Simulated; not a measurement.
# Zn6La4Ce2, PBE: a self-consistent calculation at fixed positions

Program: an electronic-structure code (development build), plane waves with its own PAW datasets. The cell is a known structure type with other elements put in, at an estimated volume. It was generated, and needn't be a real material.

## Input

Lengths are in Å, energies in eV and positions fractional. Keys for the starting density, mixing and convergence are left out.

```yaml
crystal:
  lattice:
    - [2.92482251, 5.06593949, 0.0]
    - [-5.84964501, 10.13187899, 0.0]
    - [0.0, 0.0, 4.6695752]
  atoms:
    - { symbol: Zn, position: [0.5, 0.25, 0.5] }
    - { symbol: Zn, position: [0.5, 0.75, 0.5] }
    - { symbol: Zn, position: [0.5, 0.0, 0.5] }
    - { symbol: Zn, position: [0.5, 0.5, 0.5] }
    - { symbol: Zn, position: [0.0, 0.25, 0.5] }
    - { symbol: Zn, position: [0.0, 0.75, 0.5] }
    - { symbol: La, position: [0.3333, 0.1667, 0.0] }
    - { symbol: La, position: [0.3333, 0.6667, 0.0] }
    - { symbol: La, position: [0.6666, 0.33335, 0.0] }
    - { symbol: La, position: [0.6666, 0.83335, 0.0] }
    - { symbol: Ce, position: [0.0, 0.0, 0.0], spin: 1.0 }
    - { symbol: Ce, position: [0.0, 0.5, 0.0], spin: -1.0 }
kpoints:
  mp_grid: { grid: [4, 2, 4], shift: [0.0, 0.0, 0.5] }
magnetization:
  spin_polarized: true
scf:
  occupations: { method: cold, width: 0.0924 }
hamiltonian:
  pseudopotentials: { kind: paw }
  xc: pbe
basis:
  ecutwfc: 420
```

## Result

- Free energy: -58062.9770 eV per cell, -4838.5814 eV per atom (its zero depends on the PAW datasets)
- Energy extrapolated to zero smearing: -58062.9712 eV per cell
- Valence electrons: 140
- k-points at the start of the run: 12
- Spin: collinear
- Total spin moment of the cell: about 0.0 μB

Electrons near each atom are the smooth valence density's integral over a sphere (radii in Å: Zn 1.40, La 1.40, Ce 1.40). The spheres may overlap, only waves up to 11 Å⁻¹ are summed, and the values aren't ionic charges. The spin moments are the program's own, from other spheres that don't overlap.

| Atom | Electrons | Spin moment, μB |
|---|---|---|
| Zn 1 | 11.34 | 0.00 |
| Zn 2 | 11.34 | 0.00 |
| Zn 3 | 11.34 | 0.01 |
| Zn 4 | 11.34 | -0.01 |
| Zn 5 | 11.33 | 0.00 |
| Zn 6 | 11.33 | 0.00 |
| La 7 | 8.53 | 0.01 |
| La 8 | 8.53 | -0.01 |
| La 9 | 8.53 | -0.01 |
| La 10 | 8.53 | 0.01 |
| Ce 11 | 9.41 | 0.73 |
| Ce 12 | 9.41 | -0.73 |

Long-wave Fourier components of the smooth valence density, as its integral over the cell times exp(-iG·r), in electrons:

| h k l | d, Å | Re | Im |
|---|---|---|---|
| 0 2 0 | 5.066 | -19.4 | 0.00 |
| 1 0 0 | 5.066 | -19.4 | 0.00 |
| 1 2 0 | 5.066 | -19.4 | 0.00 |
| 0 0 1 | 4.670 | -17.4 | 0.00 |
| 0 2 1 | 3.433 | 19.4 | 0.00 |
| 0 2 -1 | 3.433 | 19.4 | 0.00 |
| 1 0 1 | 3.433 | 19.4 | 0.00 |
| 1 0 -1 | 3.433 | 19.4 | 0.00 |
| 1 2 1 | 3.433 | 19.4 | 0.00 |
| 1 2 -1 | 3.433 | 19.4 | 0.00 |
| 1 -2 0 | 2.925 | 7.05 | 0.01 |
| 1 4 0 | 2.925 | 7.05 | 0.00 |
| 2 2 0 | 2.925 | 7.04 | 0.00 |
| 0 4 0 | 2.533 | 46.2 | 0.00 |

This state isn't known to be the ground state. An open f shell has many self-consistent states, and a run often ends in a higher one.
